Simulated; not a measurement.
# Sb3K2, RPBE: a self-consistent calculation at fixed positions

Program: an electronic-structure code (development build), plane waves with its own PAW datasets. The cell is a known structure type with other elements put in, then strained and with its atoms displaced. It was generated, and needn't be a real material.

## Input

Lengths are in Å, energies in eV and positions fractional. Keys for the starting density, mixing and convergence are left out.

```yaml
crystal:
  lattice:
    - [-2.351449, 3.964479, 4.867464]
    - [4.742577, 0.025372, -0.001151]
    - [2.393514, 4.002934, -4.877935]
  atoms:
    - { symbol: Sb, position: [0.060699, 0.051666, 0.055623] }
    - { symbol: Sb, position: [0.671327, 0.482078, 0.669728] }
    - { symbol: Sb, position: [0.314958, 0.486989, 0.308541] }
    - { symbol: K, position: [0.748903, 0.270469, 0.258213] }
    - { symbol: K, position: [0.280586, 0.668585, 0.749747] }
kpoints:
  mp_grid: { grid: [3, 4, 3], shift: [0.5, 0.0, 0.0] }
magnetization:
  spin_polarized: false
scf:
  occupations: { method: gaussian, width: 0.1847 }
  lower_state_search: "off"
hamiltonian:
  pseudopotentials: { kind: paw }
  xc: rpbe
basis:
  ecutwfc: 420
```

## Result

- Free energy: -22564.0120 eV per cell, -4512.8024 eV per atom (its zero depends on the PAW datasets)
- Energy extrapolated to zero smearing: -22563.9806 eV per cell
- Valence electrons: 63
- k-points at the start of the run: 19
- Spin: not polarised

Electrons near each atom are the smooth valence density's integral over a sphere (radii in Å: Sb 1.40, K 1.40). The spheres may overlap, only waves up to 11 Å⁻¹ are summed, and the values aren't ionic charges.

| Atom | Electrons |
|---|---|
| Sb 1 | 12.99 |
| Sb 2 | 13.02 |
| Sb 3 | 13.05 |
| K 4 | 7.86 |
| K 5 | 7.89 |

Long-wave Fourier components of the smooth valence density, as its integral over the cell times exp(-iG·r), in electrons:

| h k l | d, Å | Re | Im |
|---|---|---|---|
| 0 0 1 | 6.176 | 0.83 | -5.12 |
| 1 0 0 | 6.160 | -0.78 | -5.11 |
| 1 0 -1 | 4.872 | 22.2 | -0.06 |
| 1 -1 -1 | 4.265 | -6.13 | 4.58 |
| 0 1 0 | 4.263 | -15.7 | -6.55 |
| 0 1 1 | 4.094 | 6.45 | -7.29 |
| 1 -1 0 | 4.056 | 9.20 | 2.11 |
| 1 0 1 | 3.983 | 6.71 | -10.4 |
| 1 -1 -2 | 3.137 | 24.0 | 1.80 |
| 1 1 0 | 3.132 | 25.3 | -3.74 |
| 0 1 -1 | 3.119 | 26.3 | 2.51 |
| 2 -1 -1 | 3.116 | 25.3 | -4.43 |
| 0 0 2 | 3.088 | -15.0 | -6.91 |
| 2 0 0 | 3.080 | -14.6 | -5.35 |

This state isn't known to be the ground state.
